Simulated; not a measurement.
# Ni4Te4, a composed functional: a self-consistent calculation at fixed positions

Program: an electronic-structure code (development build), plane waves with its own PAW datasets. The cell is strained, with displaced atoms. It was generated, and needn't be a real material.

## Input

Lengths are in Å, energies in eV and positions fractional. Keys for the starting density, mixing and convergence are left out.

```yaml
crystal:
  lattice:
    - [1.97143, 3.324235, -5.336707]
    - [-2.007611, 3.544933, 0.12801]
    - [1.845718, 3.651272, 5.499729]
  atoms:
    - { symbol: Ni, position: [0.99091, 0.019522, 0.996278] }
    - { symbol: Ni, position: [0.518772, 0.001931, 0.508237] }
    - { symbol: Ni, position: [0.252106, 0.006178, 0.754143] }
    - { symbol: Ni, position: [0.747094, 0.995987, 0.244235] }
    - { symbol: Te, position: [0.044421, 0.331659, 0.304651] }
    - { symbol: Te, position: [0.544581, 0.36074, 0.78342] }
    - { symbol: Te, position: [0.445085, 0.666774, 0.217033] }
    - { symbol: Te, position: [0.953247, 0.656779, 0.695985] }
kpoints:
  mp_grid: { grid: [3, 5, 3], shift: [0.5, 0.5, 0.5] }
magnetization:
  spin_polarized: false
scf:
  occupations: { method: fermi_dirac }
  lower_state_search: "off"
hamiltonian:
  pseudopotentials: { kind: paw }
  xc: { exchange: { pbe: 0.83, b88: 0.17 }, correlation: lyp }
basis:
  ecutwfc: 420
```

## Result

- Free energy: -51283.9996 eV per cell, -6410.4999 eV per atom (its zero depends on the PAW datasets)
- Energy extrapolated to zero smearing: -51283.9162 eV per cell
- Valence electrons: 136
- k-points at the start of the run: 23
- Spin: not polarised

Electrons near each atom are the smooth valence density's integral over a sphere (radii in Å: Ni 1.38, Te 1.40). The spheres may overlap, only waves up to 11 Å⁻¹ are summed, and the values aren't ionic charges.

| Atom | Electrons |
|---|---|
| Ni 1 | 17.72 |
| Ni 2 | 17.83 |
| Ni 3 | 17.67 |
| Ni 4 | 17.69 |
| Te 5 | 14.20 |
| Te 6 | 14.25 |
| Te 7 | 14.23 |
| Te 8 | 14.26 |

Long-wave Fourier components of the smooth valence density, as its integral over the cell times exp(-iG·r), in electrons:

| h k l | d, Å | Re | Im |
|---|---|---|---|
| 0 0 1 | 5.757 | -2.39 | 1.25 |
| 1 0 0 | 5.708 | -0.21 | 2.25 |
| 1 0 -1 | 5.410 | 1.25 | -0.37 |
| 0 1 1 | 3.889 | 3.06 | -2.38 |
| 1 1 0 | 3.730 | -0.14 | -0.70 |
| 1 1 1 | 3.511 | 40.9 | -3.07 |
| 0 1 0 | 3.460 | 35.0 | -1.51 |
| 1 0 1 | 3.379 | 34.9 | -1.44 |
| 1 0 -2 | 3.195 | 0.11 | 0.85 |
| 2 0 -1 | 3.170 | -3.25 | 3.40 |
| 0 1 2 | 3.028 | 33.9 | -3.60 |
| 1 -1 -1 | 2.982 | -31.7 | -0.27 |
| 0 0 2 | 2.878 | -30.6 | -0.93 |
| 2 1 0 | 2.868 | -33.6 | -3.82 |

This state isn't known to be the ground state.
